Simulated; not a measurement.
# GdO2Rb, PBE: a self-consistent calculation at fixed positions

Program: an electronic-structure code (development build), plane waves with its own PAW datasets. The cell matches entry 1534332 of the Crystallography Open Database, at 1.002 times its volume per atom.

## Input

Lengths are in Å, energies in eV and positions fractional. Keys for the starting density, mixing and convergence are left out.

```yaml
crystal:
  lattice:
    - [3.550464, 0.0, 0.0]
    - [-1.775232, 3.074794, 0.0]
    - [-1.775232, 1.024931, 6.531202]
  atoms:
    - { symbol: Gd, position: [0.5, 0.5, 0.5] }
    - { symbol: O, position: [0.22, 0.78, 0.66] }
    - { symbol: O, position: [0.78, 0.22, 0.34] }
    - { symbol: Rb, position: [0.0, 0.0, 0.0] }
kpoints:
  mp_grid: { grid: [6, 6, 3], shift: [0.0, 0.0, 0.5] }
magnetization:
  spin_polarized: false
scf:
  occupations: { method: fermi_dirac }
  lower_state_search: "off"
hamiltonian:
  pseudopotentials: { kind: paw }
  xc: pbe
basis:
  ecutwfc: 420
```

## Result

- Free energy: -13732.3388 eV per cell, -3433.0847 eV per atom (its zero depends on the PAW datasets)
- Energy extrapolated to zero smearing: -13731.9767 eV per cell
- Valence electrons: 39
- k-points at the start of the run: 34
- Spin: not polarised

Electrons near each atom are the smooth valence density's integral over a sphere (radii in Å: Gd 1.40, O 0.95, Rb 1.40). The spheres may overlap, only waves up to 11 Å⁻¹ are summed, and the values aren't ionic charges.

| Atom | Electrons |
|---|---|
| Gd 1 | 16.04 |
| O 2 | 5.65 |
| O 3 | 5.65 |
| Rb 4 | 7.50 |

Long-wave Fourier components of the smooth valence density, as its integral over the cell times exp(-iG·r), in electrons:

| h k l | d, Å | Re | Im |
|---|---|---|---|
| 0 0 1 | 6.531 | -14.6 | 0.00 |
| 0 0 2 | 3.266 | 11.7 | 0.00 |
| 0 1 0 | 3.038 | -4.64 | 0.00 |
| 1 0 0 | 3.038 | -4.64 | 0.00 |
| 1 -1 -1 | 3.038 | -4.64 | 0.00 |
| 0 1 1 | 2.934 | 5.99 | 0.00 |
| 1 0 -1 | 2.934 | 5.99 | 0.00 |
| 1 -1 0 | 2.934 | 5.99 | 0.00 |
| 0 1 -1 | 2.604 | 18.7 | 0.00 |
| 1 0 1 | 2.604 | 18.7 | 0.00 |
| 1 -1 -2 | 2.604 | 18.7 | 0.00 |
| 0 1 2 | 2.419 | 0.53 | 0.00 |
| 1 0 -2 | 2.419 | 0.53 | 0.00 |
| 1 -1 1 | 2.419 | 0.53 | 0.00 |

This state isn't known to be the ground state.
